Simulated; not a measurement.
# C2OSnH8, r2SCAN: a self-consistent calculation at fixed positions

Program: an electronic-structure code (development build), plane waves with its own PAW datasets. The system is an isolated atom, molecule or cluster in a periodic box.

## Input

Lengths are in Å, energies in eV and positions fractional. Keys for the starting density, mixing and convergence are left out.

```yaml
crystal:
  lattice:
    - [12.529236, 0.0, 0.0]
    - [0.0, 12.559925, 0.0]
    - [0.0, 0.0, 13.830916]
  atoms:
    - { symbol: C, position: [0.51099165, 0.550833765, 0.61469394] }
    - { symbol: O, position: [0.542253662, 0.61241098, 0.543797962] }
    - { symbol: Sn, position: [0.480943507, 0.557271567, 0.415168518] }
    - { symbol: C, position: [0.591705818, 0.406244096, 0.375200442] }
    - { symbol: H, position: [0.40952746, 0.5389788, 0.626997951] }
    - { symbol: H, position: [0.532960841, 0.58590026, 0.680646948] }
    - { symbol: H, position: [0.558603315, 0.471475811, 0.601920393] }
    - { symbol: H, position: [0.48935967, 0.648330288, 0.319353052] }
    - { symbol: H, position: [0.352531092, 0.502821884, 0.423442192] }
    - { symbol: H, position: [0.542648945, 0.351669712, 0.340983927] }
    - { symbol: H, position: [0.60664104, 0.385407262, 0.438743368] }
    - { symbol: H, position: [0.647468908, 0.439970507, 0.331912951] }
kpoints:
  mp_grid: { grid: [1, 1, 1], shift: [0.0, 0.0, 0.0] }
magnetization:
  spin_polarized: false
scf:
  occupations: { method: fermi_dirac }
  lower_state_search: "off"
hamiltonian:
  pseudopotentials: { kind: paw }
  xc: r2scan
basis:
  ecutwfc: 500
```

## Result

- Free energy: -7235.2156 eV per cell, -602.9346 eV per atom (its zero depends on the PAW datasets)
- Energy extrapolated to zero smearing: -7235.2156 eV per cell
- Valence electrons: 36
- k-points at the start of the run: 1
- Spin: not polarised

Electrons near each atom are the smooth valence density's integral over a sphere (radii in Å: C 1.06, O 0.95, Sn 1.40, H 0.66). The spheres may overlap, only waves up to 11 Å⁻¹ are summed, and the values aren't ionic charges.

| Atom | Electrons |
|---|---|
| C 1 | 4.89 |
| O 2 | 5.96 |
| Sn 3 | 12.38 |
| C 4 | 4.63 |
| H 5 | 0.70 |
| H 6 | 0.95 |
| H 7 | 0.81 |
| H 8 | 0.64 |
| H 9 | 0.64 |
| H 10 | 0.94 |
| H 11 | 1.10 |
| H 12 | 0.97 |

Long-wave Fourier components of the smooth valence density, as its integral over the cell times exp(-iG·r), in electrons:

| h k l | d, Å | Re | Im |
|---|---|---|---|
| 0 0 1 | 13.831 | -28.2 | -6.59 |
| 0 1 0 | 12.560 | -30.5 | 7.24 |
| 1 0 0 | 12.529 | -32.7 | 3.20 |
| 0 1 1 | 9.298 | 21.9 | -1.10 |
| 0 1 -1 | 9.298 | 25.9 | -11.7 |
| 1 0 1 | 9.286 | 26.4 | 3.29 |
| 1 0 -1 | 9.286 | 24.9 | -7.68 |
| 1 1 0 | 8.870 | 29.2 | -9.64 |
| 1 -1 0 | 8.870 | 26.0 | 5.28 |
| 1 1 1 | 7.467 | -21.7 | 1.53 |
| 1 1 -1 | 7.467 | -23.7 | 14.3 |
| 1 -1 1 | 7.467 | -22.9 | -7.52 |
| 1 -1 -1 | 7.467 | -18.9 | -2.67 |
| 0 0 2 | 6.915 | 10.7 | 9.03 |

This state isn't known to be the ground state.
